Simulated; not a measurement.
# Cl8Tl2PdHg2, PBE: a self-consistent calculation at fixed positions

Program: an electronic-structure code (development build), plane waves with its own PAW datasets. The cell is a slab in vacuum. It was generated, and needn't be a real material.

## Input

Lengths are in Å, energies in eV and positions fractional. Keys for the starting density, mixing and convergence are left out.

```yaml
crystal:
  lattice:
    - [6.516687, 0.0, 0.0]
    - [-2.907522, -9.075425, 0.0]
    - [0.0, 0.0, 23.14551978]
  atoms:
    - { symbol: Cl, position: [0.198065, 0.231851, 0.53609395] }
    - { symbol: Cl, position: [0.495565, 0.607267, 0.56345257] }
    - { symbol: Tl, position: [0.480797, 0.155473, 0.41604903] }
    - { symbol: Tl, position: [0.742283, 0.778402, 0.47136012] }
    - { symbol: Pd, position: [0.307498, 0.909165, 0.56555681] }
    - { symbol: Cl, position: [0.444796, 0.501459, 0.41286834] }
    - { symbol: Cl, position: [0.793344, 0.467726, 0.46551552] }
    - { symbol: Hg, position: [0.550297, 0.297328, 0.58967448] }
    - { symbol: Hg, position: [0.125716, 0.528197, 0.53355808] }
    - { symbol: Cl, position: [0.703823, 0.088071, 0.52684791] }
    - { symbol: Cl, position: [0.261652, 0.828384, 0.47789764] }
    - { symbol: Cl, position: [0.00646, 0.794107, 0.57949973] }
    - { symbol: Cl, position: [0.980206, 0.115648, 0.41032552] }
kpoints:
  mp_grid: { grid: [3, 2, 1], shift: [0.5, 0.5, 0.0] }
magnetization:
  spin_polarized: false
scf:
  occupations: { method: fermi_dirac }
hamiltonian:
  pseudopotentials: { kind: paw }
  xc: pbe
basis:
  ecutwfc: 420
efield:
  axis: 3
  dipole_correction: true
```

## Result

- Free energy: -66127.0908 eV per cell, -5086.6993 eV per atom (its zero depends on the PAW datasets)
- Energy extrapolated to zero smearing: -66126.9701 eV per cell
- Valence electrons: 140
- k-points at the start of the run: 3
- Spin: not polarised

Electrons near each atom are the smooth valence density's integral over a sphere (radii in Å: Cl 1.28, Tl 1.40, Pd 1.40, Hg 1.40). The spheres may overlap, only waves up to 11 Å⁻¹ are summed, and the values aren't ionic charges.

| Atom | Electrons |
|---|---|
| Cl 1 | 6.10 |
| Cl 2 | 6.20 |
| Tl 3 | 11.08 |
| Tl 4 | 11.14 |
| Pd 5 | 17.64 |
| Cl 6 | 6.07 |
| Cl 7 | 6.09 |
| Hg 8 | 18.39 |
| Hg 9 | 18.43 |
| Cl 10 | 6.09 |
| Cl 11 | 6.28 |
| Cl 12 | 6.57 |
| Cl 13 | 6.06 |

Long-wave Fourier components of the smooth valence density, as its integral over the cell times exp(-iG·r), in electrons:

| h k l | d, Å | Re | Im |
|---|---|---|---|
| 0 0 1 | 23.145 | -128 | 12.0 |
| 0 0 2 | 11.573 | 94.3 | -21.7 |
| 0 1 0 | 9.075 | -2.99 | -3.13 |
| 0 1 1 | 8.449 | 1.44 | -2.70 |
| 0 1 -1 | 8.449 | 5.36 | 3.30 |
| 0 0 3 | 7.715 | -50.7 | 27.5 |
| 0 1 2 | 7.141 | -1.31 | 11.9 |
| 0 1 -2 | 7.141 | -7.67 | 1.86 |
| 1 0 0 | 6.206 | -19.4 | -14.2 |
| 1 -1 0 | 6.055 | -12.8 | -21.6 |
| 1 0 1 | 5.994 | 22.6 | 10.2 |
| 1 0 -1 | 5.994 | 8.39 | 16.2 |
| 0 1 3 | 5.878 | 2.78 | -20.5 |
| 0 1 -3 | 5.878 | 9.10 | -9.58 |

This state isn't known to be the ground state.
